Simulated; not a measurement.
# Pd4La2P4, r2SCAN: a self-consistent calculation at fixed positions

Program: an electronic-structure code (development build), plane waves with its own PAW datasets. The cell is a known structure type with other elements put in, at an estimated volume. It was generated, and needn't be a real material.

## Input

Lengths are in Å, energies in eV and positions fractional. Keys for the starting density, mixing and convergence are left out.

```yaml
crystal:
  lattice:
    - [3.1504906, 0.0, 0.0]
    - [1.5752458, -5.53482369, 0.0]
    - [0.0, 0.0, -10.92061071]
  atoms:
    - { symbol: Pd, position: [0.22403, 0.55194, 0.75] }
    - { symbol: Pd, position: [0.77597, 0.44806, 0.25] }
    - { symbol: Pd, position: [0.0, 0.0, 0.0] }
    - { symbol: Pd, position: [0.0, 0.0, 0.5] }
    - { symbol: La, position: [0.47665, 0.0467, 0.75] }
    - { symbol: La, position: [0.52335, 0.9533, 0.25] }
    - { symbol: P, position: [0.20138, 0.59724, 0.95605] }
    - { symbol: P, position: [0.79862, 0.40276, 0.45605] }
    - { symbol: P, position: [0.79862, 0.40276, 0.04395] }
    - { symbol: P, position: [0.20138, 0.59724, 0.54395] }
kpoints:
  mp_grid: { grid: [6, 3, 2], shift: [0.5, 0.5, 0.5] }
magnetization:
  spin_polarized: false
scf:
  occupations: { method: fermi_dirac }
  lower_state_search: "off"
hamiltonian:
  pseudopotentials: { kind: paw }
  xc: r2scan
basis:
  ecutwfc: 500
```

## Result

- Free energy: -43515.1066 eV per cell, -4351.5107 eV per atom (its zero depends on the PAW datasets)
- Energy extrapolated to zero smearing: -43515.0428 eV per cell
- Valence electrons: 114
- k-points at the start of the run: 9
- Spin: not polarised

Electrons near each atom are the smooth valence density's integral over a sphere (radii in Å: Pd 1.40, La 1.40, P 1.39). The spheres may overlap, only waves up to 11 Å⁻¹ are summed, and the values aren't ionic charges.

| Atom | Electrons |
|---|---|
| Pd 1 | 17.63 |
| Pd 2 | 17.63 |
| Pd 3 | 17.59 |
| Pd 4 | 17.59 |
| La 5 | 8.33 |
| La 6 | 8.33 |
| P 7 | 5.28 |
| P 8 | 5.28 |
| P 9 | 5.28 |
| P 10 | 5.28 |

Long-wave Fourier components of the smooth valence density, as the integral over the cell of the density times exp(-iG·r), in electrons:

| h k l | d, Å | Re | Im |
|---|---|---|---|
| 0 1 0 | 5.535 | 4.50 | 0.00 |
| 0 0 2 | 5.460 | -2.98 | 0.00 |
| 0 1 1 | 4.937 | -7.71 | 0.00 |
| 0 1 -1 | 4.937 | 7.71 | 0.00 |
| 0 1 2 | 3.887 | 35.2 | 0.00 |
| 0 1 -2 | 3.887 | 35.2 | 0.00 |
| 0 1 3 | 3.041 | 2.25 | 0.00 |
| 0 1 -3 | 3.041 | -2.25 | 0.00 |
| 1 0 0 | 3.030 | 21.8 | 0.00 |
| 1 1 0 | 3.030 | 21.7 | 0.00 |
| 1 0 1 | 2.920 | 25.3 | 0.00 |
| 1 0 -1 | 2.920 | -25.3 | 0.00 |
| 1 1 1 | 2.920 | -25.3 | 0.00 |
| 1 1 -1 | 2.920 | 25.3 | 0.00 |

This state isn't known to be the ground state.
